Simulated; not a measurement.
# FeCl3Rb, r2SCAN: a self-consistent calculation at fixed positions

Program: an electronic-structure code (development build), plane waves with its own PAW datasets. The cell is a known structure type with other elements put in, at an estimated volume. It was generated, and needn't be a real material.

## Input

Lengths are in Å, energies in eV and positions fractional. Keys for the starting density, mixing and convergence are left out.

```yaml
crystal:
  lattice:
    - [5.11523554, 0.0, 0.0]
    - [0.0, 5.11523554, 0.0]
    - [0.0, 0.0, 5.11523554]
  atoms:
    - { symbol: Fe, position: [0.0, 0.0, 0.0], spin: 4.0 }
    - { symbol: Cl, position: [0.5, 0.0, 0.0] }
    - { symbol: Cl, position: [0.0, 0.5, 0.0] }
    - { symbol: Cl, position: [0.0, 0.0, 0.5] }
    - { symbol: Rb, position: [0.5, 0.5, 0.5] }
kpoints:
  mp_grid: { grid: [4, 4, 4], shift: [0.0, 0.0, 0.0] }
magnetization:
  spin_polarized: true
scf:
  occupations: { method: fermi_dirac }
hamiltonian:
  pseudopotentials: { kind: paw }
  xc: r2scan
basis:
  ecutwfc: 500
```

## Result

- Free energy: -11022.1710 eV per cell, -2204.4342 eV per atom (its zero depends on the PAW datasets)
- Energy extrapolated to zero smearing: -11022.1639 eV per cell
- Valence electrons: 46
- k-points at the start of the run: 36 (the crystal's symmetry wasn't imposed)
- Spin: collinear
- Total spin moment of the cell: about 4.0 μB

Electrons near each atom are the smooth valence density's integral over a sphere (radii in Å: Fe 1.40, Cl 1.28, Rb 1.40). The spheres may overlap, only waves up to 11 Å⁻¹ are summed, and the values aren't ionic charges. The spin moments are the program's own, from other spheres that don't overlap.

| Atom | Electrons | Spin moment, μB |
|---|---|---|
| Fe 1 | 14.81 | 3.64 |
| Cl 2 | 6.24 | 0.06 |
| Cl 3 | 6.24 | 0.07 |
| Cl 4 | 6.24 | 0.07 |
| Rb 5 | 7.44 | 0.00 |

Long-wave Fourier components of the smooth valence density, as its integral over the cell times exp(-iG·r), in electrons:

| h k l | d, Å | Re | Im |
|---|---|---|---|
| 0 0 1 | 5.115 | 12.8 | 0.00 |
| 0 1 0 | 5.115 | 12.8 | 0.00 |
| 1 0 0 | 5.115 | 12.8 | 0.00 |
| 0 1 1 | 3.617 | 12.9 | 0.00 |
| 0 1 -1 | 3.617 | 13.0 | 0.00 |
| 1 0 1 | 3.617 | 12.9 | 0.00 |
| 1 0 -1 | 3.617 | 12.9 | 0.00 |
| 1 1 0 | 3.617 | 12.9 | 0.00 |
| 1 -1 0 | 3.617 | 12.9 | 0.00 |
| 1 1 1 | 2.953 | -3.30 | 0.00 |
| 1 1 -1 | 2.953 | -3.21 | 0.00 |
| 1 -1 1 | 2.953 | -3.21 | 0.00 |
| 1 -1 -1 | 2.953 | -3.30 | 0.00 |
| 0 0 2 | 2.558 | 21.6 | 0.00 |

This state isn't known to be the ground state.
